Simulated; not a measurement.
# Si4Sr2Pd4, a composed functional: a self-consistent calculation at fixed positions

Program: an electronic-structure code (development build), plane waves with its own PAW datasets. The cell is strained, with displaced atoms. It was generated, and needn't be a real material.

## Input

Lengths are in Å, energies in eV and positions fractional. Keys for the starting density, mixing and convergence are left out.

```yaml
crystal:
  lattice:
    - [-2.072419, 2.245929, 5.024292]
    - [4.057529, -0.011555, -0.03306]
    - [2.049309, 6.331701, -4.857158]
  atoms:
    - { symbol: Si, position: [0.054045, 0.373582, 0.313221] }
    - { symbol: Si, position: [0.539526, 0.397667, 0.805545] }
    - { symbol: Si, position: [0.423068, 0.633343, 0.188752] }
    - { symbol: Si, position: [0.935784, 0.624628, 0.689387] }
    - { symbol: Sr, position: [0.996893, 0.994928, 0.99671] }
    - { symbol: Sr, position: [0.503403, 0.012951, 0.487879] }
    - { symbol: Pd, position: [0.126542, 0.275363, 0.629174] }
    - { symbol: Pd, position: [0.622829, 0.243287, 0.110733] }
    - { symbol: Pd, position: [0.384452, 0.806382, 0.87145] }
    - { symbol: Pd, position: [0.839601, 0.709044, 0.368425] }
kpoints:
  mp_grid: { grid: [4, 5, 3], shift: [0.0, 0.5, 0.0] }
magnetization:
  spin_polarized: false
scf:
  occupations: { method: fermi_dirac, width: 0.0267 }
  lower_state_search: "off"
hamiltonian:
  pseudopotentials: { kind: paw }
  xc: { exchange: { slater: 0.73, b88: 0.27 }, correlation: pbesol }
basis:
  ecutwfc: 420
```

## Result

- Free energy: -36763.7500 eV per cell, -3676.3750 eV per atom (its zero depends on the PAW datasets)
- Energy extrapolated to zero smearing: -36763.7431 eV per cell
- Valence electrons: 108
- k-points at the start of the run: 31
- Spin: not polarised

Electrons near each atom are the smooth valence density's integral over a sphere (radii in Å: Si 1.40, Sr 1.40, Pd 1.40). The spheres may overlap, only waves up to 11 Å⁻¹ are summed, and the values aren't ionic charges.

| Atom | Electrons |
|---|---|
| Si 1 | 3.60 |
| Si 2 | 3.91 |
| Si 3 | 3.67 |
| Si 4 | 3.61 |
| Sr 5 | 8.17 |
| Sr 6 | 8.19 |
| Pd 7 | 17.63 |
| Pd 8 | 17.60 |
| Pd 9 | 17.66 |
| Pd 10 | 17.59 |

Long-wave Fourier components of the smooth valence density, as its integral over the cell times exp(-iG·r), in electrons:

| h k l | d, Å | Re | Im |
|---|---|---|---|
| 0 0 1 | 7.762 | 1.44 | 0.78 |
| 1 0 0 | 5.339 | -3.57 | 2.46 |
| 1 0 -1 | 4.963 | -46.1 | -1.31 |
| 1 0 1 | 3.992 | 9.30 | 0.58 |
| 0 0 2 | 3.881 | 6.59 | 1.30 |
| 1 -1 -1 | 3.776 | 5.14 | -1.09 |
| 0 1 0 | 3.735 | 6.34 | -1.14 |
| 1 -1 0 | 3.633 | -4.28 | -2.02 |
| 0 1 1 | 3.601 | 8.71 | 2.90 |
| 1 0 -2 | 3.551 | 0.53 | 5.29 |
| 1 -1 -2 | 3.199 | -6.87 | -0.72 |
| 0 1 -1 | 3.171 | 5.55 | -3.64 |
| 1 -1 1 | 2.954 | -32.2 | -4.62 |
| 0 1 2 | 2.939 | -31.0 | 0.05 |

This state isn't known to be the ground state.
